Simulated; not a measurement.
# Tl3S6Cr3, a composed functional: a self-consistent calculation at fixed positions

Program: an electronic-structure code (development build), plane waves with its own PAW datasets. The cell is a slab in vacuum. It was generated, and needn't be a real material.

## Input

Lengths are in Å, energies in eV and positions fractional. Keys for the starting density, mixing and convergence are left out.

```yaml
crystal:
  lattice:
    - [3.668879, 0.0, 0.0]
    - [-0.129537, 7.88229, 0.0]
    - [0.0, 0.0, 18.924215]
  atoms:
    - { symbol: Tl, position: [0.938163, 0.563619, 0.068853] }
    - { symbol: Tl, position: [0.518005, 0.673104, 0.246498] }
    - { symbol: Tl, position: [0.936231, 0.810469, 0.384711] }
    - { symbol: S, position: [0.015499, 0.936297, 0.147081] }
    - { symbol: S, position: [0.463042, 0.052729, 0.294277] }
    - { symbol: S, position: [0.934239, 0.18188, 0.465629] }
    - { symbol: Cr, position: [0.949004, 0.006868, 0.021876] }
    - { symbol: Cr, position: [0.434291, 0.139566, 0.172763] }
    - { symbol: Cr, position: [0.991552, 0.255633, 0.339303] }
    - { symbol: S, position: [0.487382, 0.242559, 0.050387] }
    - { symbol: S, position: [0.908021, 0.293283, 0.20839] }
    - { symbol: S, position: [0.413914, 0.434578, 0.364096] }
kpoints:
  mp_grid: { grid: [5, 3, 1], shift: [0.5, 0.0, 0.0] }
magnetization:
  spin_polarized: false
scf:
  occupations: { method: methfessel_paxton, width: 0.125 }
  lower_state_search: "off"
hamiltonian:
  pseudopotentials: { kind: paw }
  xc: { exchange: r2scan, correlation: pbe }
basis:
  ecutwfc: 500
```

## Result

- Free energy: -49948.9827 eV per cell, -4162.4152 eV per atom (its zero depends on the PAW datasets)
- Energy extrapolated to zero smearing: -49948.9855 eV per cell
- Valence electrons: 117
- k-points at the start of the run: 8
- Spin: not polarised

Electrons near each atom are the smooth valence density's integral over a sphere (radii in Å: Tl 1.40, S 1.32, Cr 1.40). The spheres may overlap, only waves up to 11 Å⁻¹ are summed, and the values aren't ionic charges.

| Atom | Electrons |
|---|---|
| Tl 1 | 11.12 |
| Tl 2 | 11.16 |
| Tl 3 | 11.14 |
| S 4 | 5.38 |
| S 5 | 5.34 |
| S 6 | 5.01 |
| Cr 7 | 12.74 |
| Cr 8 | 13.54 |
| Cr 9 | 13.29 |
| S 10 | 5.26 |
| S 11 | 5.45 |
| S 12 | 5.35 |

Long-wave Fourier components of the smooth valence density, as its integral over the cell times exp(-iG·r), in electrons:

| h k l | d, Å | Re | Im |
|---|---|---|---|
| 0 0 1 | 18.924 | 14.4 | -75.9 |
| 0 0 2 | 9.462 | -5.49 | -1.15 |
| 0 1 0 | 7.882 | 15.2 | -15.4 |
| 0 1 1 | 7.276 | -3.48 | -6.48 |
| 0 1 -1 | 7.276 | 16.3 | 5.50 |
| 0 0 3 | 6.308 | 18.4 | -18.5 |
| 0 1 2 | 6.056 | 3.35 | -2.07 |
| 0 1 -2 | 6.056 | 7.21 | 5.24 |
| 0 1 3 | 4.925 | -2.33 | 0.74 |
| 0 1 -3 | 4.925 | -1.52 | 3.31 |
| 0 0 4 | 4.731 | -2.51 | -10.7 |
| 0 1 4 | 4.056 | 3.22 | 12.2 |
| 0 1 -4 | 4.056 | 3.81 | -6.34 |
| 0 2 0 | 3.941 | -8.46 | -16.2 |

This state isn't known to be the ground state.
